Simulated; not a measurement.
# Mn2Al2F10, r2SCAN +U: a self-consistent calculation at fixed positions

Program: an electronic-structure code (development build), plane waves with its own PAW datasets. The cell is a slab in vacuum. It was generated, and needn't be a real material.

## Input

Lengths are in Å, energies in eV and positions fractional. Keys for the starting density, mixing and convergence are left out.

```yaml
crystal:
  lattice:
    - [5.214083, 0.0, 0.0]
    - [0.030535, 9.455871, 0.0]
    - [0.0, 0.0, 20.02770468]
  atoms:
    - { symbol: Mn, position: [0.142433, 0.003327, 0.51942463] }
    - { symbol: Mn, position: [0.173144, 0.492906, 0.52364375] }
    - { symbol: Al, position: [0.664975, 0.755404, 0.4740448] }
    - { symbol: Al, position: [0.62661, 0.252101, 0.57558791] }
    - { symbol: F, position: [0.448719, 0.879887, 0.49901205] }
    - { symbol: F, position: [0.888672, 0.37809, 0.55022535] }
    - { symbol: F, position: [0.864441, 0.107394, 0.54538088] }
    - { symbol: F, position: [0.44517, 0.626679, 0.48620555] }
    - { symbol: F, position: [0.896312, 0.876813, 0.45968586] }
    - { symbol: F, position: [0.152684, 0.372392, 0.42441209] }
    - { symbol: F, position: [0.162928, 0.117957, 0.42746916] }
    - { symbol: F, position: [0.885326, 0.605145, 0.4433686] }
    - { symbol: F, position: [0.790949, 0.73035, 0.55223291] }
    - { symbol: F, position: [0.475415, 0.248988, 0.48943074] }
kpoints:
  mp_grid: { grid: [4, 2, 1], shift: [0.5, 0.5, 0.0] }
magnetization:
  spin_polarized: false
scf:
  occupations: { method: fermi_dirac }
  lower_state_search: "off"
hamiltonian:
  pseudopotentials: { kind: paw }
  xc: r2scan
  hubbard: { projectors: atomic, sites: [{ species: Mn, l: d, u_eff: 1.83 }] }
efield:
  axis: 3
  dipole_correction: true
basis:
  ecutwfc: 500
```

## Result

- Free energy: -16978.8004 eV per cell, -1212.7715 eV per atom (its zero depends on the PAW datasets)
- Energy extrapolated to zero smearing: -16978.6914 eV per cell
- Valence electrons: 106
- k-points at the start of the run: 4
- Spin: not polarised

Electrons near each atom are the smooth valence density's integral over a sphere (radii in Å: Mn 1.40, Al 1.40, F 0.96). The spheres may overlap, only waves up to 11 Å⁻¹ are summed, and the values aren't ionic charges.

| Atom | Electrons |
|---|---|
| Mn 1 | 14.21 |
| Mn 2 | 13.81 |
| Al 3 | 5.28 |
| Al 4 | 2.36 |
| F 5 | 6.82 |
| F 6 | 6.76 |
| F 7 | 6.78 |
| F 8 | 6.81 |
| F 9 | 6.80 |
| F 10 | 6.47 |
| F 11 | 6.51 |
| F 12 | 6.69 |
| F 13 | 6.79 |
| F 14 | 6.65 |

Eigenvalues of the Hubbard occupation matrices (for one spin):

- Mn 1 3d: 0.16 0.25 0.39 0.99 1.00
- Mn 2 3d: 0.10 0.23 0.43 0.99 1.00

Long-wave Fourier components of the smooth valence density, as the integral over the cell of the density times exp(-iG·r), in electrons:

| h k l | d, Å | Re | Im |
|---|---|---|---|
| 0 0 1 | 20.028 | -101 | -0.61 |
| 0 0 2 | 10.014 | 87.9 | 0.60 |
| 0 1 0 | 9.456 | -0.48 | -1.11 |
| 0 1 1 | 8.551 | 0.29 | 0.51 |
| 0 1 -1 | 8.551 | -0.06 | -0.15 |
| 0 1 2 | 6.875 | 0.33 | 1.65 |
| 0 1 -2 | 6.875 | 1.43 | 2.75 |
| 0 0 3 | 6.676 | -69.0 | 0.58 |
| 0 1 3 | 5.454 | -0.87 | -4.48 |
| 0 1 -3 | 5.454 | -3.62 | -5.64 |
| 1 0 0 | 5.214 | 21.6 | -11.0 |
| 1 0 1 | 5.046 | -24.7 | 10.3 |
| 1 0 -1 | 5.046 | -14.9 | 11.5 |
| 0 0 4 | 5.007 | 48.1 | -3.27 |

This state isn't known to be the ground state. Spin polarisation was switched off, and a magnetic state may lie much lower.
